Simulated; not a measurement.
# Pd3Tl3Nd3, PBE: a self-consistent calculation at fixed positions

Program: an electronic-structure code (development build), plane waves with its own PAW datasets. The cell is strained, with displaced atoms. It was generated, and needn't be a real material.

## Input

Lengths are in Å, energies in eV and positions fractional. Keys for the starting density, mixing and convergence are left out.

```yaml
crystal:
  lattice:
    - [3.888634, 6.777417, -0.001369]
    - [-3.962772, 6.820221, -0.003954]
    - [0.001292, -0.001535, 3.930166]
  atoms:
    - { symbol: Pd, position: [0.004093, 0.004401, 0.510701] }
    - { symbol: Tl, position: [0.247233, 0.753113, 0.989547] }
    - { symbol: Tl, position: [0.774855, 0.991202, 0.028518] }
    - { symbol: Tl, position: [0.995536, 0.25327, 0.990473] }
    - { symbol: Nd, position: [0.594218, 0.400305, 0.488249] }
    - { symbol: Nd, position: [0.423678, 0.996221, 0.509486] }
    - { symbol: Nd, position: [0.99343, 0.577926, 0.540327] }
    - { symbol: Pd, position: [0.329559, 0.353041, 0.957459] }
    - { symbol: Pd, position: [0.667225, 0.667131, 0.988782] }
kpoints:
  mp_grid: { grid: [3, 3, 5], shift: [0.0, 0.0, 0.5] }
magnetization:
  spin_polarized: false
scf:
  occupations: { method: fermi_dirac, width: 0.0261 }
  lower_state_search: "off"
hamiltonian:
  pseudopotentials: { kind: paw }
  xc: pbe
basis:
  ecutwfc: 420
```

## Result

- Free energy: -77243.1883 eV per cell, -8582.5765 eV per atom (its zero depends on the PAW datasets)
- Energy extrapolated to zero smearing: -77243.0869 eV per cell
- Valence electrons: 135
- k-points at the start of the run: 23
- Spin: not polarised

Electrons near each atom are the smooth valence density's integral over a sphere (radii in Å: Pd 1.40, Tl 1.40, Nd 1.40). The spheres may overlap, only waves up to 11 Å⁻¹ are summed, and the values aren't ionic charges.

| Atom | Electrons |
|---|---|
| Pd 1 | 17.45 |
| Tl 2 | 11.43 |
| Tl 3 | 11.46 |
| Tl 4 | 11.46 |
| Nd 5 | 11.53 |
| Nd 6 | 11.50 |
| Nd 7 | 11.57 |
| Pd 8 | 17.30 |
| Pd 9 | 17.30 |

Long-wave Fourier components of the smooth valence density, as its integral over the cell times exp(-iG·r), in electrons:

| h k l | d, Å | Re | Im |
|---|---|---|---|
| 0 1 0 | 6.831 | 1.45 | 0.23 |
| 1 1 0 | 6.798 | 4.73 | -0.32 |
| 1 0 0 | 6.767 | 5.21 | 1.23 |
| 1 2 0 | 3.944 | 23.8 | -3.28 |
| 0 0 1 | 3.930 | 14.0 | 7.20 |
| 1 -1 0 | 3.925 | 21.8 | 2.86 |
| 2 1 0 | 3.907 | 22.9 | -2.50 |
| 0 2 0 | 3.416 | 9.07 | 3.34 |
| 0 1 -1 | 3.408 | -14.6 | 6.63 |
| 0 1 1 | 3.405 | -13.1 | -1.01 |
| 1 1 -1 | 3.404 | -9.01 | 4.26 |
| 1 1 1 | 3.401 | -11.0 | -2.32 |
| 2 2 0 | 3.399 | 6.56 | 2.63 |
| 1 0 1 | 3.399 | -5.72 | 0.57 |

This state isn't known to be the ground state.
